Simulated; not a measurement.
# InAuNi, a composed functional: a self-consistent calculation at fixed positions

Program: an electronic-structure code (development build), plane waves with its own PAW datasets. The cell is a known structure type with other elements put in, then strained and with its atoms displaced. It was generated, and needn't be a real material.

## Input

Lengths are in Å, energies in eV and positions fractional. Keys for the starting density, mixing and convergence are left out.

```yaml
crystal:
  lattice:
    - [-0.030261, 3.120498, 3.03158]
    - [3.086311, 0.083161, 2.918158]
    - [3.084851, 3.005616, 0.084621]
  atoms:
    - { symbol: In, position: [0.956795, 0.962711, 0.022979] }
    - { symbol: Au, position: [0.280711, 0.290998, 0.21704] }
    - { symbol: Ni, position: [0.536412, 0.51482, 0.443878] }
kpoints:
  mp_grid: { grid: [3, 3, 3], shift: [0, 0, 0] }
magnetization:
  spin_polarized: false
scf:
  occupations: { method: fermi_dirac, width: 0.0238 }
hamiltonian:
  pseudopotentials: { kind: paw }
  xc:
    exchange: pbe
    correlation: pbe
    exx: { coeff: 0.22, omega: 0.291 }
basis:
  ecutwfc: 420
```

## Result

The hybrid ran on the mesh above. Its free energy and density were then corrected to a 5×5×5 mesh, by adding the change that a PBE run showed between the two meshes.

- Free energy: -24589.7198 eV per cell, -8196.5733 eV per atom (its zero depends on the PAW datasets)
- Valence electrons: 50
- k-points at the start of the run: 14
- Spin: not polarised

Electrons near each atom are the smooth valence density's integral over a sphere (radii in Å: In 1.40, Au 1.40, Ni 1.38). The spheres may overlap, only waves up to 11 Å⁻¹ are summed, and the values aren't ionic charges.

| Atom | Electrons |
|---|---|
| In 1 | 11.82 |
| Au 2 | 18.27 |
| Ni 3 | 17.62 |

Long-wave Fourier components of the smooth valence density, as its integral over the cell times exp(-iG·r), in electrons:

| h k l | d, Å | Re | Im |
|---|---|---|---|
| 1 0 0 | 3.584 | -8.62 | -7.45 |
| 1 1 1 | 3.537 | -3.42 | 15.5 |
| 0 1 0 | 3.402 | -9.62 | -9.18 |
| 0 0 1 | 3.401 | -2.64 | -18.8 |
| 0 1 1 | 3.100 | 9.10 | 4.89 |
| 1 0 1 | 3.016 | 9.34 | 2.49 |
| 1 1 0 | 2.928 | 8.93 | 4.28 |
| 2 1 1 | 2.174 | 22.6 | -2.47 |
| 1 -1 0 | 2.173 | 24.4 | -0.80 |
| 1 1 2 | 2.151 | 23.5 | 5.04 |
| 1 0 -1 | 2.138 | 21.3 | -7.06 |
| 1 2 1 | 2.119 | 22.1 | -1.52 |
| 0 1 -1 | 2.034 | 20.7 | -6.07 |
| 1 -1 -1 | 1.877 | -3.73 | 11.7 |

This state isn't known to be the ground state.
